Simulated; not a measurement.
# Pb2V6, r2SCAN: a self-consistent calculation at fixed positions

Program: an electronic-structure code (development build), plane waves with its own PAW datasets. The cell is a known structure type with other elements put in, at an estimated volume. It was generated, and needn't be a real material.

## Input

Lengths are in Å, energies in eV and positions fractional. Keys for the starting density, mixing and convergence are left out.

```yaml
crystal:
  lattice:
    - [5.091256, 0.0, 0.0]
    - [0.0, 5.091256, 0.0]
    - [0.0, 0.0, 5.091256]
  atoms:
    - { symbol: Pb, position: [0.0, 0.0, 0.0] }
    - { symbol: Pb, position: [0.5, 0.5, 0.5] }
    - { symbol: V, position: [0.25, 0.0, 0.5] }
    - { symbol: V, position: [0.5, 0.75, 0.0] }
    - { symbol: V, position: [0.75, 0.0, 0.5] }
    - { symbol: V, position: [0.5, 0.25, 0.0] }
    - { symbol: V, position: [0.0, 0.5, 0.75] }
    - { symbol: V, position: [0.0, 0.5, 0.25] }
kpoints:
  mp_grid: { grid: [4, 4, 4], shift: [0.5, 0.5, 0.5] }
magnetization:
  spin_polarized: false
scf:
  occupations: { method: fermi_dirac }
  lower_state_search: "off"
hamiltonian:
  pseudopotentials: { kind: paw }
  xc: r2scan
basis:
  ecutwfc: 500
```

## Result

- Free energy: -41342.6556 eV per cell, -5167.8319 eV per atom (its zero depends on the PAW datasets)
- Energy extrapolated to zero smearing: -41342.4922 eV per cell
- Valence electrons: 106
- k-points at the start of the run: 4
- Spin: not polarised

Electrons near each atom are the smooth valence density's integral over a sphere (radii in Å: Pb 1.40, V 1.40). The spheres may overlap, only waves up to 11 Å⁻¹ are summed, and the values aren't ionic charges.

| Atom | Electrons |
|---|---|
| Pb 1 | 12.45 |
| Pb 2 | 12.45 |
| V 3 | 12.15 |
| V 4 | 12.15 |
| V 5 | 12.15 |
| V 6 | 12.15 |
| V 7 | 12.15 |
| V 8 | 12.15 |

Long-wave Fourier components of the smooth valence density, as its integral over the cell times exp(-iG·r), in electrons:

| h k l | d, Å | Re | Im |
|---|---|---|---|
| 0 1 1 | 3.600 | -1.07 | 0.00 |
| 0 1 -1 | 3.600 | -1.07 | 0.00 |
| 1 0 1 | 3.600 | -1.07 | 0.00 |
| 1 0 -1 | 3.600 | -1.07 | 0.00 |
| 1 1 0 | 3.600 | -1.07 | 0.00 |
| 1 -1 0 | 3.600 | -1.07 | 0.00 |
| 0 0 2 | 2.546 | 27.1 | 0.00 |
| 0 2 0 | 2.546 | 27.1 | 0.00 |
| 2 0 0 | 2.546 | 27.1 | 0.00 |
| 0 1 2 | 2.277 | 25.9 | 0.00 |
| 0 1 -2 | 2.277 | 25.9 | 0.00 |
| 0 2 1 | 2.277 | -25.9 | 0.00 |
| 0 2 -1 | 2.277 | -25.9 | 0.00 |
| 1 0 2 | 2.277 | -25.9 | 0.00 |

This state isn't known to be the ground state.
